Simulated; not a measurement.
# SrPt3Al2, PBE: a self-consistent calculation at fixed positions

Program: an electronic-structure code (development build), plane waves with its own PAW datasets. The cell is strained, with displaced atoms. It was generated, and needn't be a real material.

## Input

Lengths are in Å, energies in eV and positions fractional. Keys for the starting density, mixing and convergence are left out.

```yaml
crystal:
  lattice:
    - [5.696891, -0.080771, 0.017945]
    - [-2.918395, 4.901294, 0.002246]
    - [0.012339, 0.008907, 3.955157]
  atoms:
    - { symbol: Sr, position: [0.999302, 0.997559, 0.020011] }
    - { symbol: Pt, position: [0.467928, 0.996019, 0.509514] }
    - { symbol: Pt, position: [0.520148, 0.511721, 0.454022] }
    - { symbol: Pt, position: [0.988079, 0.525076, 0.484221] }
    - { symbol: Al, position: [0.692476, 0.363571, 0.014325] }
    - { symbol: Al, position: [0.37203, 0.698655, 0.007176] }
kpoints:
  mp_grid: { grid: [4, 4, 5], shift: [0.0, 0.5, 0.5] }
magnetization:
  spin_polarized: false
scf:
  occupations: { method: fermi_dirac }
  lower_state_search: "off"
hamiltonian:
  pseudopotentials: { kind: paw }
  xc: pbe
basis:
  ecutwfc: 420
```

## Result

- Free energy: -42193.5107 eV per cell, -7032.2518 eV per atom (its zero depends on the PAW datasets)
- Energy extrapolated to zero smearing: -42193.4696 eV per cell
- Valence electrons: 70
- k-points at the start of the run: 40
- Spin: not polarised

Electrons near each atom are the smooth valence density's integral over a sphere (radii in Å: Sr 1.40, Pt 1.40, Al 1.40). The spheres may overlap, only waves up to 11 Å⁻¹ are summed, and the values aren't ionic charges.

| Atom | Electrons |
|---|---|
| Sr 1 | 8.10 |
| Pt 2 | 17.15 |
| Pt 3 | 17.18 |
| Pt 4 | 17.19 |
| Al 5 | 2.68 |
| Al 6 | 2.52 |

Long-wave Fourier components of the smooth valence density, as its integral over the cell times exp(-iG·r), in electrons:

| h k l | d, Å | Re | Im |
|---|---|---|---|
| 1 -1 0 | 4.976 | -8.63 | -6.91 |
| 0 1 0 | 4.859 | -8.98 | 4.20 |
| 1 0 0 | 4.853 | -8.96 | 0.40 |
| 0 0 1 | 3.955 | -31.0 | -5.33 |
| 1 -1 1 | 3.101 | 15.0 | 1.65 |
| 1 -1 -1 | 3.091 | 15.6 | 8.38 |
| 1 0 1 | 3.078 | 15.2 | 1.03 |
| 0 1 1 | 3.075 | 15.0 | 1.82 |
| 0 1 -1 | 3.061 | 14.1 | -7.02 |
| 1 0 -1 | 3.054 | 13.7 | -0.69 |
| 1 -2 0 | 2.851 | -6.03 | 2.20 |
| 2 -1 0 | 2.848 | -5.44 | 2.26 |
| 1 1 0 | 2.782 | -5.27 | -3.71 |
| 2 -2 0 | 2.488 | 28.4 | 5.99 |

This state isn't known to be the ground state.
